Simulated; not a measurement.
# O2Bi2F2Ca, PBEsol with spin-orbit coupling: a self-consistent calculation at fixed positions

Program: an electronic-structure code (development build), plane waves with its own PAW datasets. The cell is a crystal's, with a point defect. It was generated, and needn't be a real material.

## Input

Lengths are in Å, energies in eV and positions fractional. Keys for the starting density, mixing and convergence are left out.

```yaml
crystal:
  lattice:
    - [2.67433, 2.660426, 0.001348]
    - [2.672415, -2.658511, -0.001925]
    - [0.001463, -0.008298, -13.501696]
  atoms:
    - { symbol: O, position: [0.273242, 0.231958, 0.010238] }
    - { symbol: O, position: [0.785339, 0.753137, 0.99335] }
    - { symbol: Bi, position: [0.281279, 0.791, 0.911858] }
    - { symbol: Bi, position: [0.769473, 0.254233, 0.093845] }
    - { symbol: F, position: [0.224577, 0.257706, 0.510083] }
    - { symbol: F, position: [0.687013, 0.810757, 0.502794] }
    - { symbol: Ca, position: [0.261004, 0.819722, 0.590487] }
kpoints:
  mp_grid: { grid: [5, 5, 2], shift: [0.0, 0.5, 0.0] }
magnetization:
  noncollinear: true
  spin_orbit: true
scf:
  occupations: { method: cold, width: 0.0217 }
hamiltonian:
  pseudopotentials: { kind: paw_fr }
  xc: pbesol
basis:
  ecutwfc: 420
```

## Result

- Free energy: -29080.9393 eV per cell, -4154.4199 eV per atom (its zero depends on the PAW datasets)
- Energy extrapolated to zero smearing: -29080.9390 eV per cell
- Valence electrons: 66
- k-points at the start of the run: 26
- Spin: spinor wavefunctions, with every site's spin moment under 0.01 μB

Electrons near each atom are the smooth valence density's integral over a sphere (radii in Å: O 0.95, Bi 1.40, F 0.96, Ca 1.40). The spheres may overlap, only waves up to 11 Å⁻¹ are summed, and the values aren't ionic charges.

| Atom | Electrons |
|---|---|
| O 1 | 5.70 |
| O 2 | 5.67 |
| Bi 3 | 12.95 |
| Bi 4 | 12.86 |
| F 5 | 6.68 |
| F 6 | 6.67 |
| Ca 7 | 8.89 |

Long-wave Fourier components of the smooth valence density, as its integral over the cell times exp(-iG·r), in electrons:

| h k l | d, Å | Re | Im |
|---|---|---|---|
| 0 0 1 | 13.502 | 13.9 | 5.06 |
| 0 0 2 | 6.751 | 39.4 | -9.15 |
| 0 0 3 | 4.501 | -4.63 | 8.62 |
| 1 0 0 | 3.772 | -2.18 | -6.97 |
| 0 1 0 | 3.769 | 7.62 | 5.23 |
| 1 0 -1 | 3.634 | -11.9 | 7.37 |
| 1 0 1 | 3.632 | 14.9 | 3.90 |
| 0 1 1 | 3.632 | -15.1 | -1.69 |
| 0 1 -1 | 3.630 | 11.5 | -7.39 |
| 0 0 4 | 3.375 | 4.99 | -6.52 |
| 1 0 -2 | 3.294 | -10.1 | -1.37 |
| 0 1 2 | 3.293 | -7.51 | 2.10 |
| 1 0 2 | 3.292 | 7.04 | -5.37 |
| 0 1 -2 | 3.290 | 16.3 | 2.71 |

This state isn't known to be the ground state.
